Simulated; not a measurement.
# Dy2H4, PBE: a self-consistent calculation at fixed positions

Program: an electronic-structure code (development build), plane waves with its own PAW datasets. The cell is a known structure type with other elements put in, at an estimated volume. It was generated, and needn't be a real material.

## Input

Lengths are in Å, energies in eV and positions fractional. Keys for the starting density, mixing and convergence are left out.

```yaml
crystal:
  lattice:
    - [0.0, 2.71825879, 2.71825879]
    - [2.71825879, 0.0, 2.71825879]
    - [5.43651759, 5.43651759, 0.0]
  atoms:
    - { symbol: Dy, position: [0.0, 0.0, 0.0], spin: 5.0 }
    - { symbol: Dy, position: [0.0, 0.0, 0.5], spin: 5.0 }
    - { symbol: H, position: [0.25, 0.25, 0.125] }
    - { symbol: H, position: [0.25, 0.25, 0.625] }
    - { symbol: H, position: [0.75, 0.75, 0.375] }
    - { symbol: H, position: [0.75, 0.75, 0.875] }
kpoints:
  mp_grid: { grid: [6, 6, 3], shift: [0.0, 0.0, 0.0] }
magnetization:
  spin_polarized: true
scf:
  occupations: { method: tetrahedron }
hamiltonian:
  pseudopotentials: { kind: paw }
  xc: pbe
basis:
  ecutwfc: 420
```

## Result

- Free energy: -21277.9451 eV per cell, -3546.3242 eV per atom (its zero depends on the PAW datasets)
- Valence electrons: 44
- k-points at the start of the run: 56 (the crystal's symmetry wasn't imposed)
- Spin: collinear
- Total spin moment of the cell: about 9.3 μB

Electrons near each atom are the smooth valence density's integral over a sphere (radii in Å: Dy 1.40, H 0.66). The spheres may overlap, only waves up to 11 Å⁻¹ are summed, and the values aren't ionic charges. The spin moments are the program's own, from other spheres that don't overlap.

| Atom | Electrons | Spin moment, μB |
|---|---|---|
| Dy 1 | 17.74 | 4.53 |
| Dy 2 | 17.74 | 4.54 |
| H 3 | 0.67 | 0.00 |
| H 4 | 0.67 | 0.00 |
| H 5 | 0.67 | 0.00 |
| H 6 | 0.67 | 0.00 |

Long-wave Fourier components of the smooth valence density, as its integral over the cell times exp(-iG·r), in electrons:

| h k l | d, Å | Re | Im |
|---|---|---|---|
| 0 0 2 | 3.139 | 26.0 | 0.00 |
| 1 1 2 | 3.139 | 26.0 | 0.00 |
| 0 1 0 | 3.139 | 26.0 | 0.00 |
| 1 0 0 | 3.139 | 26.0 | 0.00 |
| 0 1 2 | 2.718 | 20.6 | 0.00 |
| 1 0 2 | 2.718 | 20.6 | 0.00 |
| 1 1 0 | 2.718 | 20.6 | 0.00 |
| 1 1 4 | 1.922 | 18.3 | 0.00 |
| 0 1 -2 | 1.922 | 18.3 | 0.00 |
| 1 0 -2 | 1.922 | 18.3 | 0.00 |
| 1 2 2 | 1.922 | 18.3 | 0.00 |
| 2 1 2 | 1.922 | 18.3 | 0.00 |
| 1 -1 0 | 1.922 | 18.3 | 0.00 |
| 0 1 4 | 1.639 | 12.9 | 0.00 |

This state isn't known to be the ground state. An open f shell has many self-consistent states, and a run often ends in a higher one.
